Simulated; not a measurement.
# Cs2Fe4Sb4, a composed functional: a self-consistent calculation at fixed positions

Program: an electronic-structure code (development build), plane waves with its own PAW datasets. The cell is strained, with displaced atoms. It was generated, and needn't be a real material.

## Input

Lengths are in Å, energies in eV and positions fractional. Keys for the starting density, mixing and convergence are left out.

```yaml
crystal:
  lattice:
    - [0.06624, 8.073396, 0.095942]
    - [4.164785, 0.03312, -0.062923]
    - [2.21355, 1.947542, -7.270056]
  atoms:
    - { symbol: Cs, position: [0.997759, 0.011842, 0.995056] }
    - { symbol: Cs, position: [0.517778, 0.027946, 0.988783] }
    - { symbol: Fe, position: [0.377593, 0.248814, 0.497226] }
    - { symbol: Fe, position: [0.879843, 0.253123, 0.499856] }
    - { symbol: Fe, position: [0.125301, 0.730148, 0.504464] }
    - { symbol: Fe, position: [0.628079, 0.765377, 0.484694] }
    - { symbol: Sb, position: [0.183993, 0.389083, 0.263424] }
    - { symbol: Sb, position: [0.679335, 0.37205, 0.256427] }
    - { symbol: Sb, position: [0.313971, 0.631378, 0.740145] }
    - { symbol: Sb, position: [0.81493, 0.647572, 0.730004] }
kpoints:
  mp_grid: { grid: [3, 5, 3], shift: [0.0, 0.5, 0.5] }
magnetization:
  spin_polarized: false
scf:
  occupations: { method: fermi_dirac }
  lower_state_search: "off"
hamiltonian:
  pseudopotentials: { kind: paw }
  xc:
    exchange: { pbe: { weight: 1.0, kappa: 0.717, mu: 0.1316 } }
    correlation: lyp
basis:
  ecutwfc: 420
```

## Result

- Free energy: -54547.8229 eV per cell, -5454.7823 eV per atom (its zero depends on the PAW datasets)
- Energy extrapolated to zero smearing: -54547.5662 eV per cell
- Valence electrons: 142
- k-points at the start of the run: 23
- Spin: not polarised

Electrons near each atom are the smooth valence density's integral over a sphere (radii in Å: Cs 1.40, Fe 1.40, Sb 1.40). The spheres may overlap, only waves up to 11 Å⁻¹ are summed, and the values aren't ionic charges.

| Atom | Electrons |
|---|---|
| Cs 1 | 6.76 |
| Cs 2 | 6.77 |
| Fe 3 | 15.46 |
| Fe 4 | 15.46 |
| Fe 5 | 15.47 |
| Fe 6 | 15.45 |
| Sb 7 | 13.22 |
| Sb 8 | 13.25 |
| Sb 9 | 13.21 |
| Sb 10 | 13.26 |

Long-wave Fourier components of the smooth valence density, as its integral over the cell times exp(-iG·r), in electrons:

| h k l | d, Å | Re | Im |
|---|---|---|---|
| 1 0 0 | 7.825 | 0.09 | 0.78 |
| 0 0 1 | 7.258 | -49.8 | -0.63 |
| 1 0 1 | 6.126 | 0.20 | 2.21 |
| 1 0 -1 | 4.769 | -1.82 | -1.00 |
| 0 1 1 | 4.035 | -18.6 | 0.68 |
| 0 1 0 | 3.969 | -21.0 | 0.55 |
| 2 0 0 | 3.913 | -19.2 | -1.60 |
| 2 0 1 | 3.864 | -21.6 | -1.61 |
| 1 1 1 | 3.703 | 2.96 | -0.69 |
| 1 0 2 | 3.653 | 0.84 | -2.32 |
| 0 0 2 | 3.629 | 17.7 | 1.72 |
| 1 -1 0 | 3.628 | -1.78 | 2.55 |
| 1 -1 -1 | 3.480 | 0.73 | -1.72 |
| 1 1 0 | 3.457 | -2.11 | 4.87 |

This state isn't known to be the ground state.
